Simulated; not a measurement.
# SC2H4, r2SCAN: a self-consistent calculation at fixed positions

Program: an electronic-structure code (development build), plane waves with its own PAW datasets. The system is an isolated atom, molecule or cluster in a periodic box.

## Input

Lengths are in Å, energies in eV and positions fractional. Keys for the starting density, mixing and convergence are left out.

```yaml
crystal:
  lattice:
    - [12.342711, 0.0, 0.0]
    - [0.0, 12.054544, 0.0]
    - [0.0, 0.0, 13.181901]
  atoms:
    - { symbol: S, position: [0.506012909, 0.590022631, 0.374914831] }
    - { symbol: C, position: [0.549124523, 0.475112506, 0.471223055] }
    - { symbol: C, position: [0.522564842, 0.484148262, 0.568058901] }
    - { symbol: H, position: [0.40040557, 0.576994717, 0.399391601] }
    - { symbol: H, position: [0.59959443, 0.409977369, 0.441355753] }
    - { symbol: H, position: [0.477470368, 0.562179174, 0.596365529] }
    - { symbol: H, position: [0.544104137, 0.424874744, 0.625085169] }
kpoints:
  mp_grid: { grid: [1, 1, 1], shift: [0.0, 0.0, 0.0] }
magnetization:
  spin_polarized: false
scf:
  occupations: { method: fermi_dirac, width: 0.028 }
  lower_state_search: "off"
hamiltonian:
  pseudopotentials: { kind: paw }
  xc: r2scan
basis:
  ecutwfc: 500
```

## Result

- Free energy: -1472.0687 eV per cell, -210.2955 eV per atom (its zero depends on the PAW datasets)
- Energy extrapolated to zero smearing: -1472.0687 eV per cell
- Valence electrons: 18
- k-points at the start of the run: 1
- Spin: not polarised

Electrons near each atom are the smooth valence density's integral over a sphere (radii in Å: S 1.32, C 1.06, H 0.66). The spheres may overlap, only waves up to 11 Å⁻¹ are summed, and the values aren't ionic charges.

| Atom | Electrons |
|---|---|
| S 1 | 5.48 |
| C 2 | 4.37 |
| C 3 | 4.55 |
| H 4 | 0.75 |
| H 5 | 0.88 |
| H 6 | 0.79 |
| H 7 | 0.89 |

Long-wave Fourier components of the smooth valence density, as its integral over the cell times exp(-iG·r), in electrons:

| h k l | d, Å | Re | Im |
|---|---|---|---|
| 0 0 1 | 13.182 | -14.6 | -2.90 |
| 1 0 0 | 12.343 | -16.7 | 2.09 |
| 0 1 0 | 12.055 | -15.9 | 1.99 |
| 1 0 1 | 9.010 | 13.4 | 0.69 |
| 1 0 -1 | 9.010 | 13.6 | -4.52 |
| 0 1 1 | 8.896 | 15.3 | 1.03 |
| 0 1 -1 | 8.896 | 10.7 | -3.18 |
| 1 1 0 | 8.624 | 15.5 | -3.85 |
| 1 -1 0 | 8.624 | 14.0 | 0.00 |
| 1 1 1 | 7.217 | -14.8 | 0.90 |
| 1 1 -1 | 7.217 | -10.6 | 4.75 |
| 1 -1 1 | 7.217 | -9.12 | -1.10 |
| 1 -1 -1 | 7.217 | -13.7 | 2.53 |
| 0 0 2 | 6.591 | 6.94 | 3.28 |

This state isn't known to be the ground state.
